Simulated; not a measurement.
# Ce6Tl2, PBE: a self-consistent calculation at fixed positions

Program: an electronic-structure code (development build), plane waves with its own PAW datasets. The cell matches entry 1524611 of the Crystallography Open Database, at 0.963 times its volume per atom.

## Input

Lengths are in Å, energies in eV and positions fractional. Keys for the starting density, mixing and convergence are left out.

```yaml
crystal:
  lattice:
    - [4.94813707, 0.0, 4.94813707]
    - [0.0, 4.94813707, 0.0]
    - [4.94813707, 0.0, -4.94813707]
  atoms:
    - { symbol: Ce, position: [0.25, 0.5, 0.75] }
    - { symbol: Ce, position: [0.75, 0.5, 0.25] }
    - { symbol: Ce, position: [0.0, 0.0, 0.5] }
    - { symbol: Ce, position: [0.5, 0.0, 0.0] }
    - { symbol: Ce, position: [0.25, 0.5, 0.25] }
    - { symbol: Ce, position: [0.75, 0.5, 0.75] }
    - { symbol: Tl, position: [0.0, 0.0, 0.0] }
    - { symbol: Tl, position: [0.5, 0.0, 0.5] }
kpoints:
  mp_grid: { grid: [3, 4, 3], shift: [0.0, 0.0, 0.0] }
magnetization:
  spin_polarized: true
scf:
  occupations: { method: fermi_dirac, width: 0.0467 }
hamiltonian:
  pseudopotentials: { kind: paw }
  xc: pbe
basis:
  ecutwfc: 420
```

## Result

- Free energy: -62342.8750 eV per cell, -7792.8594 eV per atom (its zero depends on the PAW datasets)
- Energy extrapolated to zero smearing: -62342.7820 eV per cell
- Valence electrons: 98
- k-points at the start of the run: 9
- Spin: collinear
- Total spin moment of the cell: about 7.7 μB

Electrons near each atom are the smooth valence density's integral over a sphere (radii in Å: Ce 1.40, Tl 1.40). The spheres may overlap, only waves up to 11 Å⁻¹ are summed, and the values aren't ionic charges. The spin moments are the program's own, from other spheres that don't overlap.

| Atom | Electrons | Spin moment, μB |
|---|---|---|
| Ce 1 | 9.41 | 1.11 |
| Ce 2 | 9.41 | 1.11 |
| Ce 3 | 9.41 | 1.08 |
| Ce 4 | 9.41 | 1.08 |
| Ce 5 | 9.41 | 1.11 |
| Ce 6 | 9.41 | 1.11 |
| Tl 7 | 11.39 | -0.02 |
| Tl 8 | 11.39 | -0.02 |

Long-wave Fourier components of the smooth valence density, as its integral over the cell times exp(-iG·r), in electrons:

| h k l | d, Å | Re | Im |
|---|---|---|---|
| 0 1 0 | 4.948 | 3.92 | 0.00 |
| 1 0 1 | 4.948 | 3.92 | 0.00 |
| 1 0 -1 | 4.948 | 3.92 | 0.00 |
| 0 0 2 | 3.499 | 4.75 | 0.00 |
| 1 1 1 | 3.499 | 4.75 | 0.00 |
| 1 1 -1 | 3.499 | 4.75 | 0.00 |
| 1 -1 1 | 3.499 | 4.75 | 0.00 |
| 1 -1 -1 | 3.499 | 4.75 | 0.00 |
| 2 0 0 | 3.499 | 4.75 | 0.00 |
| 0 1 2 | 2.857 | 37.9 | 0.00 |
| 0 1 -2 | 2.857 | 37.9 | 0.00 |
| 2 1 0 | 2.857 | 37.9 | 0.00 |
| 2 -1 0 | 2.857 | 37.9 | 0.00 |
| 0 2 0 | 2.474 | 29.2 | 0.00 |

This state isn't known to be the ground state. An open f shell has many self-consistent states, and a run often ends in a higher one.
